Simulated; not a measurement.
# Fe6Cu2, LDA +U: a self-consistent calculation at fixed positions

Program: an electronic-structure code (development build), plane waves with its own PAW datasets. The cell is a known structure type with other elements put in, at an estimated volume. It was generated, and needn't be a real material.

## Input

Lengths are in Å, energies in eV and positions fractional. Keys for the starting density, mixing and convergence are left out.

```yaml
crystal:
  lattice:
    - [4.485531, 0.0, 0.0]
    - [0.0, 4.485531, 0.0]
    - [0.0, 0.0, 4.485531]
  atoms:
    - { symbol: Fe, position: [0.25, 0.0, 0.5], spin: 4.0 }
    - { symbol: Fe, position: [0.5, 0.75, 0.0], spin: 4.0 }
    - { symbol: Fe, position: [0.75, 0.0, 0.5], spin: 4.0 }
    - { symbol: Fe, position: [0.5, 0.25, 0.0], spin: 4.0 }
    - { symbol: Fe, position: [0.0, 0.5, 0.75], spin: 4.0 }
    - { symbol: Fe, position: [0.0, 0.5, 0.25], spin: 4.0 }
    - { symbol: Cu, position: [0.0, 0.0, 0.0], spin: 1.0 }
    - { symbol: Cu, position: [0.5, 0.5, 0.5], spin: 1.0 }
kpoints:
  mp_grid: { grid: [4, 4, 4], shift: [0.5, 0.5, 0.5] }
magnetization:
  spin_polarized: true
scf:
  occupations: { method: fermi_dirac }
hamiltonian:
  pseudopotentials: { kind: paw }
  xc: lda
  hubbard:
    projectors: all-electron-ortho-atomic
    sites: [{ species: Fe, l: d, u_eff: 3.15 }]
basis:
  ecutwfc: 420
```

## Result

- Free energy: -39616.3952 eV per cell, -4952.0494 eV per atom (its zero depends on the PAW datasets)
- Energy extrapolated to zero smearing: -39616.3098 eV per cell
- Valence electrons: 134
- k-points at the start of the run: 4
- Spin: collinear
- Total spin moment of the cell: about 17.0 μB

Electrons near each atom are the smooth valence density's integral over a sphere (radii in Å: Fe 1.40, Cu 1.40). The spheres may overlap, only waves up to 11 Å⁻¹ are summed, and the values aren't ionic charges. The spin moments are the program's own, from other spheres that don't overlap.

| Atom | Electrons | Spin moment, μB |
|---|---|---|
| Fe 1 | 16.01 | 2.76 |
| Fe 2 | 16.01 | 2.76 |
| Fe 3 | 16.01 | 2.76 |
| Fe 4 | 16.01 | 2.76 |
| Fe 5 | 16.01 | 2.76 |
| Fe 6 | 16.01 | 2.76 |
| Cu 7 | 19.06 | 0.14 |
| Cu 8 | 19.06 | 0.14 |

Long-wave Fourier components of the smooth valence density, as its integral over the cell times exp(-iG·r), in electrons:

| h k l | d, Å | Re | Im |
|---|---|---|---|
| 0 1 1 | 3.172 | 6.22 | 0.00 |
| 0 1 -1 | 3.172 | 6.22 | 0.00 |
| 1 0 1 | 3.172 | 6.22 | 0.00 |
| 1 0 -1 | 3.172 | 6.22 | 0.00 |
| 1 1 0 | 3.172 | 6.22 | 0.00 |
| 1 -1 0 | 3.172 | 6.22 | 0.00 |
| 0 0 2 | 2.243 | 43.5 | 0.00 |
| 0 2 0 | 2.243 | 43.5 | 0.00 |
| 2 0 0 | 2.243 | 43.5 | 0.00 |
| 0 1 2 | 2.006 | 33.5 | 0.00 |
| 0 1 -2 | 2.006 | 33.5 | 0.00 |
| 0 2 1 | 2.006 | -33.5 | 0.00 |
| 0 2 -1 | 2.006 | -33.5 | 0.00 |
| 1 0 2 | 2.006 | -33.5 | 0.00 |

This state isn't known to be the ground state.
